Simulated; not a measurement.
# Cu2Ca2Ge4, r2SCAN: a self-consistent calculation at fixed positions

Program: an electronic-structure code (development build), plane waves with its own PAW datasets. The cell is a known structure type with other elements put in, then strained and with its atoms displaced. It was generated, and needn't be a real material.

## Input

Lengths are in Å, energies in eV and positions fractional. Keys for the starting density, mixing and convergence are left out.

```yaml
crystal:
  lattice:
    - [4.211277, -0.029682, -0.011678]
    - [2.141321, -5.110427, -0.05659]
    - [0.019584, -0.070794, -7.172804]
  atoms:
    - { symbol: Cu, position: [0.734389, 0.462676, 0.741864] }
    - { symbol: Cu, position: [0.223505, 0.590805, 0.203524] }
    - { symbol: Ca, position: [0.071049, 0.869906, 0.742988] }
    - { symbol: Ca, position: [0.930173, 0.181387, 0.291671] }
    - { symbol: Ge, position: [0.36493, 0.332915, 0.920147] }
    - { symbol: Ge, position: [0.676207, 0.732792, 0.464027] }
    - { symbol: Ge, position: [0.660876, 0.702915, 0.108058] }
    - { symbol: Ge, position: [0.348156, 0.300101, 0.592493] }
kpoints:
  mp_grid: { grid: [5, 4, 3], shift: [0.5, 0.5, 0.0] }
magnetization:
  spin_polarized: false
scf:
  occupations: { method: fermi_dirac, width: 0.0765 }
  lower_state_search: "off"
hamiltonian:
  pseudopotentials: { kind: paw }
  xc: r2scan
basis:
  ecutwfc: 500
```

## Result

- Free energy: -34118.2864 eV per cell, -4264.7858 eV per atom (its zero depends on the PAW datasets)
- Energy extrapolated to zero smearing: -34118.2516 eV per cell
- Valence electrons: 114
- k-points at the start of the run: 30
- Spin: not polarised

Electrons near each atom are the smooth valence density's integral over a sphere (radii in Å: Cu 1.40, Ca 1.40, Ge 1.40). The spheres may overlap, only waves up to 11 Å⁻¹ are summed, and the values aren't ionic charges.

| Atom | Electrons |
|---|---|
| Cu 1 | 18.83 |
| Cu 2 | 18.78 |
| Ca 3 | 8.50 |
| Ca 4 | 8.46 |
| Ge 5 | 13.11 |
| Ge 6 | 12.97 |
| Ge 7 | 13.08 |
| Ge 8 | 13.08 |

Long-wave Fourier components of the smooth valence density, as its integral over the cell times exp(-iG·r), in electrons:

| h k l | d, Å | Re | Im |
|---|---|---|---|
| 0 0 1 | 7.172 | -0.40 | 3.34 |
| 0 1 0 | 5.095 | -37.1 | 5.53 |
| 0 1 1 | 4.193 | 13.4 | -0.99 |
| 0 1 -1 | 4.115 | -28.4 | 5.03 |
| 1 1 0 | 3.911 | -3.66 | 2.69 |
| 1 0 0 | 3.873 | -11.2 | 2.03 |
| 0 0 2 | 3.586 | -18.8 | -14.2 |
| 1 1 1 | 3.452 | 12.0 | 8.48 |
| 1 1 -1 | 3.416 | -1.08 | 5.14 |
| 1 0 -1 | 3.411 | 6.96 | -1.78 |
| 1 0 1 | 3.404 | -10.3 | -13.6 |
| 0 1 2 | 2.960 | 23.5 | 9.55 |
| 0 1 -2 | 2.905 | 2.92 | -10.4 |
| 1 2 0 | 2.662 | 12.9 | -5.74 |

This state isn't known to be the ground state.
